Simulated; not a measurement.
# H2Al2Sr, r2SCAN: a self-consistent calculation at fixed positions

Program: an electronic-structure code (development build), plane waves with its own PAW datasets. The cell is strained, with displaced atoms. It was generated, and needn't be a real material.

## Input

Lengths are in Å, energies in eV and positions fractional. Keys for the starting density, mixing and convergence are left out.

```yaml
crystal:
  lattice:
    - [2.210063, 3.838643, -0.000913]
    - [-2.222077, 3.845579, 0.007181]
    - [-0.008445, 0.003776, 4.621953]
  atoms:
    - { symbol: H, position: [0.320391, 0.333382, 0.104025] }
    - { symbol: H, position: [0.669077, 0.667055, 0.90613] }
    - { symbol: Al, position: [0.337406, 0.335623, 0.475281] }
    - { symbol: Al, position: [0.662661, 0.666538, 0.535773] }
    - { symbol: Sr, position: [0.036685, 0.993802, 0.007859] }
kpoints:
  mp_grid: { grid: [5, 5, 4], shift: [0.0, 0.5, 0.0] }
magnetization:
  spin_polarized: false
scf:
  occupations: { method: fermi_dirac }
  lower_state_search: "off"
hamiltonian:
  pseudopotentials: { kind: paw }
  xc: r2scan
basis:
  ecutwfc: 500
```

## Result

- Free energy: -4669.5741 eV per cell, -933.9148 eV per atom (its zero depends on the PAW datasets)
- Energy extrapolated to zero smearing: -4669.5699 eV per cell
- Valence electrons: 18
- k-points at the start of the run: 51
- Spin: not polarised

Electrons near each atom are the smooth valence density's integral over a sphere (radii in Å: H 0.66, Al 1.40, Sr 1.40). The spheres may overlap, only waves up to 11 Å⁻¹ are summed, and the values aren't ionic charges.

| Atom | Electrons |
|---|---|
| H 1 | 0.69 |
| H 2 | 0.69 |
| Al 3 | 2.28 |
| Al 4 | 2.29 |
| Sr 5 | 8.04 |

Long-wave Fourier components of the smooth valence density, as its integral over the cell times exp(-iG·r), in electrons:

| h k l | d, Å | Re | Im |
|---|---|---|---|
| 0 0 1 | 4.622 | 5.09 | -0.28 |
| 0 1 0 | 3.845 | 3.94 | 0.24 |
| 1 1 0 | 3.842 | 3.84 | -1.17 |
| 1 0 0 | 3.834 | 3.82 | -1.40 |
| 0 1 1 | 2.961 | 3.49 | -0.01 |
| 1 1 1 | 2.957 | 5.12 | -1.10 |
| 1 0 -1 | 2.954 | 5.35 | -0.77 |
| 1 1 -1 | 2.952 | 3.35 | -0.72 |
| 0 1 -1 | 2.950 | 5.31 | 0.42 |
| 1 0 1 | 2.947 | 3.33 | -1.26 |
| 0 0 2 | 2.311 | 3.74 | -0.35 |
| 1 2 0 | 2.221 | 3.80 | -0.40 |
| 1 -1 0 | 2.216 | 3.73 | -0.72 |
| 2 1 0 | 2.215 | 3.54 | -1.09 |

This state isn't known to be the ground state.
